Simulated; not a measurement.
# IrBaO3, r2SCAN: a self-consistent calculation at fixed positions

Program: an electronic-structure code (development build), plane waves with its own PAW datasets. The cell matches entry 2002425 of the Crystallography Open Database, at 1.025 times its volume per atom.

## Input

Lengths are in Å, energies in eV and positions fractional. Keys for the starting density, mixing and convergence are left out.

```yaml
crystal:
  lattice:
    - [4.13445527, 0.0, 0.0]
    - [0.0, 4.13445527, 0.0]
    - [0.0, 0.0, 4.13445527]
  atoms:
    - { symbol: Ir, position: [0.0, 0.0, 0.0] }
    - { symbol: Ba, position: [0.5, 0.5, 0.5] }
    - { symbol: O, position: [0.5, 0.0, 0.0] }
    - { symbol: O, position: [0.0, 0.5, 0.0] }
    - { symbol: O, position: [0.0, 0.0, 0.5] }
kpoints:
  mp_grid: { grid: [4, 4, 4], shift: [0.0, 0.0, 0.0] }
magnetization:
  spin_polarized: false
scf:
  occupations: { method: gaussian, width: 0.0581 }
  lower_state_search: "off"
hamiltonian:
  pseudopotentials: { kind: paw }
  xc: r2scan
basis:
  ecutwfc: 500
```

## Result

- Free energy: -19619.4458 eV per cell, -3923.8892 eV per atom (its zero depends on the PAW datasets)
- Energy extrapolated to zero smearing: -19619.4419 eV per cell
- Valence electrons: 45
- k-points at the start of the run: 10
- Spin: not polarised

Electrons near each atom are the smooth valence density's integral over a sphere (radii in Å: Ir 1.40, Ba 1.40, O 0.95). The spheres may overlap, only waves up to 11 Å⁻¹ are summed, and the values aren't ionic charges.

| Atom | Electrons |
|---|---|
| Ir 1 | 16.02 |
| Ba 2 | 7.36 |
| O 3 | 5.68 |
| O 4 | 5.68 |
| O 5 | 5.68 |

Long-wave Fourier components of the smooth valence density, as its integral over the cell times exp(-iG·r), in electrons:

| h k l | d, Å | Re | Im |
|---|---|---|---|
| 0 0 1 | 4.135 | 12.2 | 0.00 |
| 0 1 0 | 4.135 | 12.2 | 0.00 |
| 1 0 0 | 4.135 | 12.2 | 0.00 |
| 0 1 1 | 2.924 | 8.33 | 0.00 |
| 0 1 -1 | 2.924 | 8.33 | 0.00 |
| 1 0 1 | 2.924 | 8.33 | 0.00 |
| 1 0 -1 | 2.924 | 8.33 | 0.00 |
| 1 1 0 | 2.924 | 8.33 | 0.00 |
| 1 -1 0 | 2.924 | 8.33 | 0.00 |
| 1 1 1 | 2.387 | -5.59 | 0.00 |
| 1 1 -1 | 2.387 | -5.59 | 0.00 |
| 1 -1 1 | 2.387 | -5.59 | 0.00 |
| 1 -1 -1 | 2.387 | -5.59 | 0.00 |
| 0 0 2 | 2.067 | 16.5 | 0.00 |

This state isn't known to be the ground state.
